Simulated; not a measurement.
# Cs2AgIrF6, revPBE: a self-consistent calculation at fixed positions

Program: an electronic-structure code (development build), plane waves with its own PAW datasets. The cell is a known structure type with other elements put in, then strained and with its atoms displaced. It was generated, and needn't be a real material.

## Input

Lengths are in Å, energies in eV and positions fractional. Keys for the starting density, mixing and convergence are left out.

```yaml
crystal:
  lattice:
    - [-0.001553, 4.520957, 4.613358]
    - [4.650852, -0.041802, 4.653607]
    - [4.649687, 4.560041, -0.040637]
  atoms:
    - { symbol: Cs, position: [0.247923, 0.261103, 0.247038] }
    - { symbol: Cs, position: [0.75039, 0.752834, 0.738577] }
    - { symbol: Ag, position: [0.510739, 0.498993, 0.495142] }
    - { symbol: Ir, position: [0.007982, 0.000575, 0.995303] }
    - { symbol: F, position: [0.75496, 0.243969, 0.242295] }
    - { symbol: F, position: [0.2455, 0.762729, 0.236866] }
    - { symbol: F, position: [0.247959, 0.756638, 0.757592] }
    - { symbol: F, position: [0.773121, 0.235289, 0.756004] }
    - { symbol: F, position: [0.230619, 0.242163, 0.762726] }
    - { symbol: F, position: [0.758073, 0.767048, 0.235234] }
kpoints:
  mp_grid: { grid: [4, 4, 4], shift: [0.5, 0.0, 0.0] }
magnetization:
  spin_polarized: false
scf:
  occupations: { method: gaussian, width: 0.0171 }
  lower_state_search: "off"
hamiltonian:
  pseudopotentials: { kind: paw }
  xc: revpbe
basis:
  ecutwfc: 420
```

## Result

- Free energy: -35757.0785 eV per cell, -3575.7079 eV per atom (its zero depends on the PAW datasets)
- Energy extrapolated to zero smearing: -35757.0785 eV per cell
- Valence electrons: 96
- k-points at the start of the run: 32
- Spin: not polarised

Electrons near each atom are the smooth valence density's integral over a sphere (radii in Å: Cs 1.40, Ag 1.40, Ir 1.40, F 0.96). The spheres may overlap, only waves up to 11 Å⁻¹ are summed, and the values aren't ionic charges.

| Atom | Electrons |
|---|---|
| Cs 1 | 6.71 |
| Cs 2 | 6.71 |
| Ag 3 | 17.77 |
| Ir 4 | 15.40 |
| F 5 | 6.64 |
| F 6 | 6.65 |
| F 7 | 6.64 |
| F 8 | 6.66 |
| F 9 | 6.65 |
| F 10 | 6.64 |

Long-wave Fourier components of the smooth valence density, as its integral over the cell times exp(-iG·r), in electrons:

| h k l | d, Å | Re | Im |
|---|---|---|---|
| 0 1 0 | 5.369 | -0.09 | -0.15 |
| 0 0 1 | 5.367 | -0.22 | -0.10 |
| 1 0 0 | 5.306 | 0.20 | 0.39 |
| 1 1 1 | 5.304 | 0.76 | 0.15 |
| 1 1 0 | 4.653 | 30.8 | -2.14 |
| 0 1 1 | 4.651 | 30.7 | 1.00 |
| 1 0 1 | 4.561 | 30.8 | -0.51 |
| 1 0 -1 | 3.290 | 19.7 | -3.60 |
| 1 2 1 | 3.289 | 19.8 | -0.83 |
| 0 1 -1 | 3.286 | 19.9 | -0.74 |
| 1 -1 0 | 3.257 | 19.6 | 0.41 |
| 1 1 2 | 3.256 | 19.6 | 0.84 |
| 2 1 1 | 3.229 | 19.4 | -1.78 |
| 1 2 0 | 2.814 | -3.70 | 0.12 |

This state isn't known to be the ground state.
